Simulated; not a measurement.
# MnO3Bi, PBE: a self-consistent calculation at fixed positions

Program: an electronic-structure code (development build), plane waves with its own PAW datasets. The cell is a known structure type with other elements put in, at an estimated volume. It was generated, and needn't be a real material.

## Input

Lengths are in Å, energies in eV and positions fractional. Keys for the starting density, mixing and convergence are left out.

```yaml
crystal:
  lattice:
    - [3.97143909, 0.0, 0.0]
    - [0.0, 3.97143909, 0.0]
    - [0.0, 0.0, 3.97143909]
  atoms:
    - { symbol: Mn, position: [0.0, 0.0, 0.0], spin: 4.0 }
    - { symbol: O, position: [0.5, 0.0, 0.0] }
    - { symbol: O, position: [0.0, 0.5, 0.0] }
    - { symbol: O, position: [0.0, 0.0, 0.5] }
    - { symbol: Bi, position: [0.5, 0.5, 0.5] }
kpoints:
  mp_grid: { grid: [5, 5, 5], shift: [0.5, 0.5, 0.5] }
magnetization:
  spin_polarized: true
scf:
  occupations: { method: gaussian, width: 0.0842 }
hamiltonian:
  pseudopotentials: { kind: paw }
  xc: pbe
basis:
  ecutwfc: 420
```

## Result

- Free energy: -17996.6425 eV per cell, -3599.3285 eV per atom (its zero depends on the PAW datasets)
- Energy extrapolated to zero smearing: -17996.6409 eV per cell
- Valence electrons: 48
- k-points at the start of the run: 10
- Spin: collinear
- Total spin moment of the cell: about 3.9 μB

Electrons near each atom are the smooth valence density's integral over a sphere (radii in Å: Mn 1.40, O 0.95, Bi 1.40). The spheres may overlap, only waves up to 11 Å⁻¹ are summed, and the values aren't ionic charges. The spin moments are the program's own, from other spheres that don't overlap.

| Atom | Electrons | Spin moment, μB |
|---|---|---|
| Mn 1 | 15.10 | 3.18 |
| O 2 | 5.62 | 0.04 |
| O 3 | 5.62 | 0.04 |
| O 4 | 5.62 | 0.04 |
| Bi 5 | 12.35 | 0.04 |

Long-wave Fourier components of the smooth valence density, as the integral over the cell of the density times exp(-iG·r), in electrons:

| h k l | d, Å | Re | Im |
|---|---|---|---|
| 0 0 1 | 3.971 | 7.02 | 0.00 |
| 0 1 0 | 3.971 | 7.02 | 0.00 |
| 1 0 0 | 3.971 | 7.02 | 0.00 |
| 0 1 1 | 2.808 | 12.8 | 0.00 |
| 0 1 -1 | 2.808 | 12.8 | 0.00 |
| 1 0 1 | 2.808 | 12.8 | 0.00 |
| 1 0 -1 | 2.808 | 12.8 | 0.00 |
| 1 1 0 | 2.808 | 12.8 | 0.00 |
| 1 -1 0 | 2.808 | 12.8 | 0.00 |
| 1 1 1 | 2.293 | -7.77 | 0.00 |
| 1 1 -1 | 2.293 | -7.77 | 0.00 |
| 1 -1 1 | 2.293 | -7.77 | 0.00 |
| 1 -1 -1 | 2.293 | -7.77 | 0.00 |
| 0 0 2 | 1.986 | 20.7 | 0.00 |

This state isn't known to be the ground state.
